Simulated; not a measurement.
# Fe4F12Co, PBEsol +U: a self-consistent calculation at fixed positions

Program: an electronic-structure code (development build), plane waves with its own PAW datasets. The cell is a crystal's, with a point defect. It was generated, and needn't be a real material.

## Input

Lengths are in Å, energies in eV and positions fractional. Keys for the starting density, mixing and convergence are left out.

```yaml
crystal:
  lattice:
    - [5.600794, -0.067984, 0.050894]
    - [-2.859273, 4.919495, -0.058624]
    - [0.058453, -0.043998, 6.607461]
  atoms:
    - { symbol: Fe, position: [0.306989, 0.680375, 0.093862], spin: -4.0 }
    - { symbol: Fe, position: [0.328168, 0.678571, 0.627089], spin: 4.0 }
    - { symbol: Fe, position: [0.64055, 0.281089, 0.348629], spin: -4.0 }
    - { symbol: Fe, position: [0.63771, 0.331552, 0.869279], spin: -4.0 }
    - { symbol: F, position: [0.335157, 0.218117, 0.140161] }
    - { symbol: F, position: [0.358084, 0.269777, 0.614419] }
    - { symbol: F, position: [0.051379, 0.345483, 0.373066] }
    - { symbol: F, position: [0.033677, 0.36751, 0.848923] }
    - { symbol: F, position: [0.73162, 0.091677, 0.136687] }
    - { symbol: F, position: [0.722625, 0.106474, 0.64717] }
    - { symbol: F, position: [0.632804, 0.757482, 0.381137] }
    - { symbol: F, position: [0.599437, 0.701047, 0.901623] }
    - { symbol: F, position: [0.964526, 0.674504, 0.141112] }
    - { symbol: F, position: [0.881157, 0.620975, 0.694889] }
    - { symbol: F, position: [0.219171, 0.897084, 0.352862] }
    - { symbol: F, position: [0.26547, 0.907167, 0.902358] }
    - { symbol: Co, position: [0.992003, 0.003705, 0.60355], spin: -3.0 }
kpoints:
  mp_grid: { grid: [4, 4, 3], shift: [0.5, 0.5, 0.0] }
magnetization:
  spin_polarized: true
scf:
  occupations: { method: methfessel_paxton, width: 0.0337 }
hamiltonian:
  pseudopotentials: { kind: paw }
  xc: pbesol
  hubbard:
    projectors: all-electron-ortho-atomic
    sites:
      - { species: Co, l: d, u_eff: 3.65 }
      - { species: Fe, l: d, u_eff: 2.13 }
total_charge: -1
basis:
  ecutwfc: 420
```

## Result

- Free energy: -32473.7132 eV per cell, -1910.2184 eV per atom (its zero depends on the PAW datasets)
- Energy extrapolated to zero smearing: -32473.7135 eV per cell
- Valence electrons: 166
- k-points at the start of the run: 24
- Spin: collinear
- Total spin moment of the cell: about -12.0 μB

Electrons near each atom are the smooth valence density's integral over a sphere (radii in Å: Fe 1.40, F 0.96, Co 1.39). The spheres may overlap, only waves up to 11 Å⁻¹ are summed, and the values aren't ionic charges. The spin moments are the program's own, from other spheres that don't overlap.

| Atom | Electrons | Spin moment, μB |
|---|---|---|
| Fe 1 | 15.35 | -3.60 |
| Fe 2 | 14.85 | 3.50 |
| Fe 3 | 15.08 | -3.46 |
| Fe 4 | 15.26 | -3.46 |
| F 5 | 6.67 | -0.12 |
| F 6 | 6.77 | -0.08 |
| F 7 | 6.68 | -0.05 |
| F 8 | 6.72 | -0.06 |
| F 9 | 6.69 | -0.15 |
| F 10 | 6.77 | -0.07 |
| F 11 | 6.66 | -0.01 |
| F 12 | 6.71 | -0.07 |
| F 13 | 6.71 | -0.18 |
| F 14 | 6.77 | -0.08 |
| F 15 | 6.69 | -0.08 |
| F 16 | 6.74 | -0.09 |
| Co 17 | 16.59 | -2.45 |

Long-wave Fourier components of the smooth valence density, as its integral over the cell times exp(-iG·r), in electrons:

| h k l | d, Å | Re | Im |
|---|---|---|---|
| 0 0 1 | 6.606 | -6.19 | 9.54 |
| 1 -1 0 | 4.909 | -18.9 | -3.23 |
| 0 1 0 | 4.884 | -1.96 | -1.09 |
| 1 0 0 | 4.808 | -8.49 | -2.68 |
| 1 -1 1 | 3.982 | -17.1 | 3.77 |
| 0 1 -1 | 3.952 | -11.5 | 7.77 |
| 1 0 1 | 3.904 | -13.4 | 2.77 |
| 0 1 1 | 3.903 | -15.0 | 4.17 |
| 1 -1 -1 | 3.899 | -11.5 | -15.6 |
| 1 0 -1 | 3.871 | -8.17 | -8.27 |
| 0 0 2 | 3.303 | -4.62 | -10.8 |
| 1 -2 0 | 2.845 | 32.8 | -0.91 |
| 2 -1 0 | 2.800 | 19.5 | 5.72 |
| 1 1 0 | 2.786 | 33.3 | 4.14 |

A later search on this cell and these settings reached a state 3.4 meV per atom lower, so the state above isn't the ground state.
